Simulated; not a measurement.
# Cd2Pd2, HSE06: a self-consistent calculation at fixed positions

Program: an electronic-structure code (development build), plane waves with its own PAW datasets. The cell is a known structure type with other elements put in, then strained and with its atoms displaced. It was generated, and needn't be a real material.

## Input

Lengths are in Å, energies in eV and positions fractional. Keys for the starting density, mixing and convergence are left out.

```yaml
crystal:
  lattice:
    - [4.735196, 0.01258, -0.035716]
    - [0.008328, 3.037294, 0.045146]
    - [-0.036465, 0.069628, 4.697841]
  atoms:
    - { symbol: Cd, position: [0.228383, 0.993427, 0.297632] }
    - { symbol: Cd, position: [0.729623, 0.976305, 0.674883] }
    - { symbol: Pd, position: [0.238115, 0.470488, 0.823183] }
    - { symbol: Pd, position: [0.77904, 0.561058, 0.152691] }
kpoints:
  mp_grid: { grid: [2, 4, 3], shift: [0, 0, 0] }
magnetization:
  spin_polarized: false
scf:
  occupations: { method: fermi_dirac }
hamiltonian:
  pseudopotentials: { kind: paw }
  xc: hse06
basis:
  ecutwfc: 420
```

## Result

The hybrid ran on the mesh above. Its free energy and density were then corrected to a 4×6×4 mesh, by adding the change that a PBE run showed between the two meshes.

- Free energy: -30468.4711 eV per cell, -7617.1178 eV per atom (its zero depends on the PAW datasets)
- Valence electrons: 76
- k-points at the start of the run: 14
- Spin: not polarised

Electrons near each atom are the smooth valence density's integral over a sphere (radii in Å: Cd 1.40, Pd 1.40). The spheres may overlap, only waves up to 11 Å⁻¹ are summed, and the values aren't ionic charges.

| Atom | Electrons |
|---|---|
| Cd 1 | 18.91 |
| Cd 2 | 18.88 |
| Pd 3 | 17.37 |
| Pd 4 | 17.42 |

Long-wave Fourier components of the smooth valence density, as its integral over the cell times exp(-iG·r), in electrons:

| h k l | d, Å | Re | Im |
|---|---|---|---|
| 1 0 0 | 4.735 | 3.99 | -0.19 |
| 0 0 1 | 4.696 | 2.74 | 0.08 |
| 1 0 -1 | 3.360 | 6.82 | 3.82 |
| 1 0 1 | 3.309 | -2.82 | -5.26 |
| 0 1 0 | 3.036 | 4.43 | 4.84 |
| 0 1 1 | 2.585 | -15.1 | -1.72 |
| 1 1 0 | 2.563 | -9.22 | 0.98 |
| 1 -1 0 | 2.549 | 4.50 | 0.19 |
| 0 1 -1 | 2.516 | -22.0 | 2.46 |
| 2 0 0 | 2.367 | -39.3 | -3.85 |
| 0 0 2 | 2.348 | -24.3 | -4.05 |
| 1 -1 -1 | 2.272 | 35.7 | -1.46 |
| 1 1 1 | 2.265 | -35.8 | -4.59 |
| 1 1 -1 | 2.234 | 29.4 | 0.49 |

This state isn't known to be the ground state.
